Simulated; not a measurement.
# Fe2O5Sr3Cd2, LDA with spin-orbit coupling: a self-consistent calculation at fixed positions

Program: an electronic-structure code (development build), plane waves with its own PAW datasets. The cell is a known structure type with other elements put in, at an estimated volume. It was generated, and needn't be a real material.

## Input

Lengths are in Å, energies in eV and positions fractional. Keys for the starting density, mixing and convergence are left out.

```yaml
crystal:
  lattice:
    - [0.0, 3.874894, 0.0]
    - [3.874894, 0.0, 0.0]
    - [1.937447, 1.937447, -12.451054]
  atoms:
    - { symbol: Fe, position: [0.42647, 0.42647, 0.14706] }
    - { symbol: Fe, position: [0.57353, 0.57353, 0.85294] }
    - { symbol: O, position: [0.08382, 0.58382, 0.83236] }
    - { symbol: O, position: [0.58382, 0.08382, 0.83236] }
    - { symbol: O, position: [0.91618, 0.41618, 0.16764] }
    - { symbol: O, position: [0.41618, 0.91618, 0.16764] }
    - { symbol: Sr, position: [0.14647, 0.14647, 0.70706] }
    - { symbol: Sr, position: [0.85353, 0.85353, 0.29294] }
    - { symbol: Cd, position: [0.29987, 0.29987, 0.40026] }
    - { symbol: Cd, position: [0.70013, 0.70013, 0.59974] }
    - { symbol: Sr, position: [0.0, 0.0, 0.0] }
    - { symbol: O, position: [0.5, 0.5, 0.0] }
kpoints:
  mp_grid: { grid: [5, 5, 2], shift: [0.5, 0.5, 0.0] }
magnetization:
  noncollinear: true
  spin_orbit: true
scf:
  occupations: { method: cold, width: 0.0359 }
hamiltonian:
  pseudopotentials: { kind: paw_fr }
  xc: lda
basis:
  ecutwfc: 420
```

## Result

- Free energy: -38197.0448 eV per cell, -3183.0871 eV per atom (its zero depends on the PAW datasets)
- Energy extrapolated to zero smearing: -38197.0452 eV per cell
- Valence electrons: 132
- k-points at the start of the run: 18
- Spin: spinor wavefunctions, with every site's spin moment under 0.01 μB

Electrons near each atom are the smooth valence density's integral over a sphere (radii in Å: Fe 1.40, O 0.95, Sr 1.40, Cd 1.40). The spheres may overlap, only waves up to 11 Å⁻¹ are summed, and the values aren't ionic charges.

| Atom | Electrons |
|---|---|
| Fe 1 | 16.61 |
| Fe 2 | 16.61 |
| O 3 | 5.64 |
| O 4 | 5.64 |
| O 5 | 5.64 |
| O 6 | 5.64 |
| Sr 7 | 8.23 |
| Sr 8 | 8.23 |
| Cd 9 | 18.79 |
| Cd 10 | 18.79 |
| Sr 11 | 8.02 |
| O 12 | 5.69 |

Long-wave Fourier components of the smooth valence density, as its integral over the cell times exp(-iG·r), in electrons:

| h k l | d, Å | Re | Im |
|---|---|---|---|
| 0 0 1 | 12.451 | 9.35 | 0.00 |
| 0 0 2 | 6.226 | -8.50 | 0.00 |
| 0 0 3 | 4.150 | -14.9 | 0.00 |
| 0 1 0 | 3.829 | -24.2 | 0.00 |
| 0 1 1 | 3.829 | -24.2 | 0.00 |
| 1 0 0 | 3.829 | -24.2 | 0.00 |
| 1 0 1 | 3.829 | -24.2 | 0.00 |
| 0 1 2 | 3.511 | 9.79 | 0.00 |
| 0 1 -1 | 3.511 | 9.79 | 0.00 |
| 1 0 2 | 3.511 | 9.79 | 0.00 |
| 1 0 -1 | 3.511 | 9.79 | 0.00 |
| 0 0 4 | 3.113 | -36.5 | 0.00 |
| 0 1 3 | 3.058 | -12.7 | 0.00 |
| 0 1 -2 | 3.058 | -12.7 | 0.00 |

A later search on this cell and these settings reached a state 92 meV per atom lower, so the state above isn't the ground state.
